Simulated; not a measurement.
# Ca16O16, PBE +U: a self-consistent calculation at fixed positions

Program: an electronic-structure code (development build), plane waves with its own PAW datasets. The cell is a crystal's, with a point defect. It was generated, and needn't be a real material.

## Input

Lengths are in Å, energies in eV and positions fractional. Keys for the starting density, mixing and convergence are left out.

```yaml
crystal:
  lattice:
    - [-4.84128724, 4.84128724, 4.84128724]
    - [4.84128724, -4.84128724, 4.84128724]
    - [4.84128724, 4.84128724, -4.84128724]
  atoms:
    - { symbol: Ca, position: [0.992072876, 0.992072876, 0.0] }
    - { symbol: Ca, position: [0.992072876, 0.25, 0.742072876] }
    - { symbol: Ca, position: [0.0, 0.5, 0.5] }
    - { symbol: Ca, position: [0.0, 0.75, 0.25] }
    - { symbol: Ca, position: [0.25, 0.992072876, 0.742072876] }
    - { symbol: Ca, position: [0.25, 0.25, 0.5] }
    - { symbol: Ca, position: [0.25, 0.507927124, 0.257927124] }
    - { symbol: Ca, position: [0.25, 0.75, 0.0] }
    - { symbol: Ca, position: [0.5, 0.0, 0.5] }
    - { symbol: Ca, position: [0.507927124, 0.25, 0.257927124] }
    - { symbol: Ca, position: [0.507927124, 0.507927124, 0.0] }
    - { symbol: Ca, position: [0.5, 0.75, 0.75] }
    - { symbol: Ca, position: [0.75, 0.0, 0.25] }
    - { symbol: Ca, position: [0.75, 0.25, 0.0] }
    - { symbol: Ca, position: [0.75, 0.5, 0.75] }
    - { symbol: Ca, position: [0.75, 0.75, 0.5] }
    - { symbol: O, position: [0.5, 0.5, 0.5] }
    - { symbol: O, position: [0.5, 0.75, 0.25] }
    - { symbol: O, position: [0.5, 0.0, 0.0] }
    - { symbol: O, position: [0.5, 0.25, 0.75] }
    - { symbol: O, position: [0.75, 0.5, 0.25] }
    - { symbol: O, position: [0.75, 0.75, 0.0] }
    - { symbol: O, position: [0.75, 0.0, 0.75] }
    - { symbol: O, position: [0.75, 0.25, 0.5] }
    - { symbol: O, position: [0.0, 0.5, 0.0] }
    - { symbol: O, position: [0.0, 0.75, 0.75] }
    - { symbol: O, position: [0.0, 0.0, 0.5] }
    - { symbol: O, position: [0.0, 0.25, 0.25] }
    - { symbol: O, position: [0.25, 0.5, 0.75] }
    - { symbol: O, position: [0.25, 0.75, 0.5] }
    - { symbol: O, position: [0.25, 0.0, 0.25] }
    - { symbol: O, position: [0.25, 0.25, 0.0] }
kpoints:
  mp_grid: { grid: [3, 3, 3], shift: [0.0, 0.0, 0.0] }
magnetization:
  spin_polarized: true
  initial_magnetization: 1.0
scf:
  occupations: { method: fermi_dirac }
hamiltonian:
  pseudopotentials: { kind: paw }
  xc: pbe
  hubbard:
    projectors: all-electron-ortho-atomic
    sites: [{ species: O, l: p, u_eff: 8.61 }]
basis:
  ecutwfc: 420
total_charge: 1
```

## Result

- Free energy: -38180.2737 eV per cell, -1193.1336 eV per atom (its zero depends on the PAW datasets)
- Energy extrapolated to zero smearing: -38180.2737 eV per cell
- Valence electrons: 255
- k-points at the start of the run: 14 (the crystal's symmetry wasn't imposed)
- Spin: collinear

Electrons near each atom are the smooth valence density's integral over a sphere (radii in Å: Ca 1.40, O 0.95). The spheres may overlap, only waves up to 11 Å⁻¹ are summed, and the values aren't ionic charges. The spin moments are the program's own, from other spheres that don't overlap.

| Atom | Electrons | Spin moment, μB |
|---|---|---|
| Ca 1 | 8.55 | 0.00 |
| Ca 2 | 8.55 | 0.00 |
| Ca 3 | 8.55 | 0.00 |
| Ca 4 | 8.55 | 0.00 |
| Ca 5 | 8.55 | 0.00 |
| Ca 6 | 8.55 | 0.00 |
| Ca 7 | 8.55 | 0.00 |
| Ca 8 | 8.55 | 0.00 |
| Ca 9 | 8.55 | 0.00 |
| Ca 10 | 8.55 | 0.00 |
| Ca 11 | 8.55 | 0.00 |
| Ca 12 | 8.55 | 0.00 |
| Ca 13 | 8.55 | 0.00 |
| Ca 14 | 8.55 | 0.00 |
| Ca 15 | 8.55 | 0.00 |
| Ca 16 | 8.55 | 0.00 |
| O 17 | 5.77 | 0.00 |
| O 18 | 5.77 | 0.00 |
| O 19 | 5.77 | 0.00 |
| O 20 | 5.77 | 0.00 |
| O 21 | 5.77 | 0.00 |
| O 22 | 5.78 | 0.00 |
| O 23 | 5.77 | 0.00 |
| O 24 | 5.78 | 0.00 |
| O 25 | 5.77 | 0.00 |
| O 26 | 5.77 | 0.00 |
| O 27 | 5.77 | 0.00 |
| O 28 | 5.77 | 0.00 |
| O 29 | 5.77 | 0.00 |
| O 30 | 5.78 | 0.00 |
| O 31 | 5.77 | 0.00 |
| O 32 | 5.49 | 0.88 |

Long-wave Fourier components of the smooth valence density, as its integral over the cell times exp(-iG·r), in electrons:

| h k l | d, Å | Re | Im |
|---|---|---|---|
| 0 1 -1 | 6.847 | 0.00 | 2.03 |
| 1 0 0 | 6.847 | 0.00 | 2.03 |
| 0 0 1 | 6.847 | -2.04 | 0.00 |
| 0 1 0 | 6.847 | 0.00 | 2.03 |
| 1 0 -1 | 6.847 | 0.00 | 2.03 |
| 1 -1 0 | 6.847 | -1.98 | 0.00 |
| 1 1 -1 | 4.841 | 0.45 | 0.00 |
| 1 -1 1 | 4.841 | -0.37 | 0.00 |
| 1 -1 -1 | 4.841 | -0.37 | 0.00 |
| 1 0 1 | 3.953 | 0.00 | 1.69 |
| 0 1 1 | 3.953 | 0.00 | 1.69 |
| 0 1 -2 | 3.953 | 0.00 | 1.69 |
| 0 2 -1 | 3.953 | 1.64 | 0.00 |
| 1 0 -2 | 3.953 | 0.00 | 1.69 |

This state isn't known to be the ground state.
